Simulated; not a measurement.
# C6N8, PBE: a self-consistent calculation at fixed positions

Program: an electronic-structure code (development build), plane waves with its own PAW datasets. The cell is disordered. It was generated, and needn't be a real material.

## Input

Lengths are in Å, energies in eV and positions fractional. Keys for the starting density, mixing and convergence are left out.

```yaml
crystal:
  lattice:
    - [4.236144, 0.607367, 0.491471]
    - [0.411788, 4.609553, -0.035696]
    - [-0.362942, 0.278679, 4.014024]
  atoms:
    - { symbol: C, position: [0.685559, 0.211999, 0.931662] }
    - { symbol: C, position: [0.730929, 0.174609, 0.401154] }
    - { symbol: C, position: [0.26263, 0.670486, 0.38939] }
    - { symbol: C, position: [0.842538, 0.781964, 0.322752] }
    - { symbol: "N", position: [0.295787, 0.565229, 0.882408] }
    - { symbol: "N", position: [0.170007, 0.154917, 0.908716] }
    - { symbol: "N", position: [0.12713, 0.028198, 0.525704] }
    - { symbol: "N", position: [0.921535, 0.50486, 0.895981] }
    - { symbol: "N", position: [0.466034, 0.91571, 0.137366] }
    - { symbol: "N", position: [0.01588, 0.414205, 0.484973] }
    - { symbol: "N", position: [0.969551, 0.867794, 0.904699] }
    - { symbol: "N", position: [0.622735, 0.531067, 0.177991] }
    - { symbol: C, position: [0.619011, 0.520036, 0.615412] }
    - { symbol: C, position: [0.345842, 0.300493, 0.224706] }
kpoints:
  mp_grid: { grid: [4, 4, 5], shift: [0.0, 0.0, 0.5] }
magnetization:
  spin_polarized: false
scf:
  occupations: { method: methfessel_paxton, width: 0.0794 }
  lower_state_search: "off"
hamiltonian:
  pseudopotentials: { kind: paw }
  xc: pbe
basis:
  ecutwfc: 420
```

## Result

- Free energy: -4515.0610 eV per cell, -322.5044 eV per atom (its zero depends on the PAW datasets)
- Energy extrapolated to zero smearing: -4515.0609 eV per cell
- Valence electrons: 64
- k-points at the start of the run: 42
- Spin: not polarised

Electrons near each atom are the smooth valence density's integral over a sphere (radii in Å: C 1.06, N 1.02). The spheres may overlap, only waves up to 11 Å⁻¹ are summed, and the values aren't ionic charges.

| Atom | Electrons |
|---|---|
| C 1 | 3.87 |
| C 2 | 3.94 |
| C 3 | 4.05 |
| C 4 | 3.93 |
| N 5 | 4.99 |
| N 6 | 4.95 |
| N 7 | 4.92 |
| N 8 | 5.13 |
| N 9 | 4.93 |
| N 10 | 5.11 |
| N 11 | 4.92 |
| N 12 | 5.28 |
| C 13 | 4.09 |
| C 14 | 4.15 |

Long-wave Fourier components of the smooth valence density, as its integral over the cell times exp(-iG·r), in electrons:

| h k l | d, Å | Re | Im |
|---|---|---|---|
| 0 1 0 | 4.502 | -5.30 | -1.04 |
| 1 0 0 | 4.194 | 4.10 | -1.27 |
| 0 0 1 | 4.033 | 4.07 | -2.68 |
| 1 1 0 | 3.486 | 2.16 | -2.92 |
| 0 1 1 | 3.076 | 2.01 | -0.16 |
| 1 0 1 | 2.942 | -0.84 | 6.77 |
| 0 1 -1 | 2.937 | -1.11 | 2.07 |
| 1 0 -1 | 2.874 | -4.86 | -7.21 |
| 1 -1 0 | 2.773 | 1.96 | -2.21 |
| 1 1 1 | 2.713 | -1.71 | 4.33 |
| 1 1 -1 | 2.568 | -1.91 | -0.07 |
| 1 -1 -1 | 2.299 | 0.22 | -1.69 |
| 1 -1 1 | 2.271 | 0.94 | -0.47 |
| 0 2 0 | 2.251 | 5.66 | -1.19 |

This state isn't known to be the ground state.
